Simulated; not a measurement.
# Fe2O6Ba2, r2SCAN: a self-consistent calculation at fixed positions

Program: an electronic-structure code (development build), plane waves with its own PAW datasets. The cell is a known structure type with other elements put in, at an estimated volume. It was generated, and needn't be a real material.

## Input

Lengths are in Å, energies in eV and positions fractional. Keys for the starting density, mixing and convergence are left out.

```yaml
crystal:
  lattice:
    - [3.82005448, 0.0, 0.0]
    - [0.0, 3.82005448, 0.0]
    - [0.0, 0.0, 7.64010895]
  atoms:
    - { symbol: Fe, position: [0.0, 0.0, 0.0], spin: 4.0 }
    - { symbol: Fe, position: [0.0, 0.0, 0.5], spin: 4.0 }
    - { symbol: O, position: [0.5, 0.0, 0.0] }
    - { symbol: O, position: [0.5, 0.0, 0.5] }
    - { symbol: O, position: [0.0, 0.5, 0.0] }
    - { symbol: O, position: [0.0, 0.5, 0.5] }
    - { symbol: O, position: [0.0, 0.0, 0.25] }
    - { symbol: O, position: [0.0, 0.0, 0.75] }
    - { symbol: Ba, position: [0.5, 0.5, 0.25] }
    - { symbol: Ba, position: [0.5, 0.5, 0.75] }
kpoints:
  mp_grid: { grid: [5, 5, 3], shift: [0.5, 0.5, 0.0] }
magnetization:
  spin_polarized: true
scf:
  occupations: { method: gaussian, width: 0.023 }
hamiltonian:
  pseudopotentials: { kind: paw }
  xc: r2scan
basis:
  ecutwfc: 500
```

## Result

- Free energy: -24318.0362 eV per cell, -2431.8036 eV per atom (its zero depends on the PAW datasets)
- Energy extrapolated to zero smearing: -24318.0354 eV per cell
- Valence electrons: 88
- k-points at the start of the run: 12
- Spin: collinear
- Total spin moment of the cell: about 7.8 μB

Electrons near each atom are the smooth valence density's integral over a sphere (radii in Å: Fe 1.40, O 0.95, Ba 1.40). The spheres may overlap, only waves up to 11 Å⁻¹ are summed, and the values aren't ionic charges. The spin moments are the program's own, from other spheres that don't overlap.

| Atom | Electrons | Spin moment, μB |
|---|---|---|
| Fe 1 | 16.73 | 3.12 |
| Fe 2 | 16.73 | 3.12 |
| O 3 | 5.75 | 0.15 |
| O 4 | 5.75 | 0.15 |
| O 5 | 5.75 | 0.15 |
| O 6 | 5.75 | 0.15 |
| O 7 | 5.75 | 0.16 |
| O 8 | 5.75 | 0.16 |
| Ba 9 | 7.54 | 0.01 |
| Ba 10 | 7.54 | 0.01 |

Long-wave Fourier components of the smooth valence density, as its integral over the cell times exp(-iG·r), in electrons:

| h k l | d, Å | Re | Im |
|---|---|---|---|
| 0 1 0 | 3.820 | 25.1 | 0.00 |
| 1 0 0 | 3.820 | 25.1 | 0.00 |
| 0 0 2 | 3.820 | 25.0 | 0.00 |
| 1 1 0 | 2.701 | 18.1 | 0.00 |
| 1 -1 0 | 2.701 | 18.1 | 0.00 |
| 0 1 2 | 2.701 | 18.1 | 0.00 |
| 0 1 -2 | 2.701 | 18.1 | 0.00 |
| 1 0 2 | 2.701 | 18.1 | 0.00 |
| 1 0 -2 | 2.701 | 18.1 | 0.00 |
| 1 1 2 | 2.205 | -5.58 | 0.00 |
| 1 1 -2 | 2.205 | -5.58 | 0.00 |
| 1 -1 2 | 2.205 | -5.58 | 0.00 |
| 1 -1 -2 | 2.205 | -5.58 | 0.00 |
| 0 2 0 | 1.910 | 34.3 | 0.00 |

This state isn't known to be the ground state.
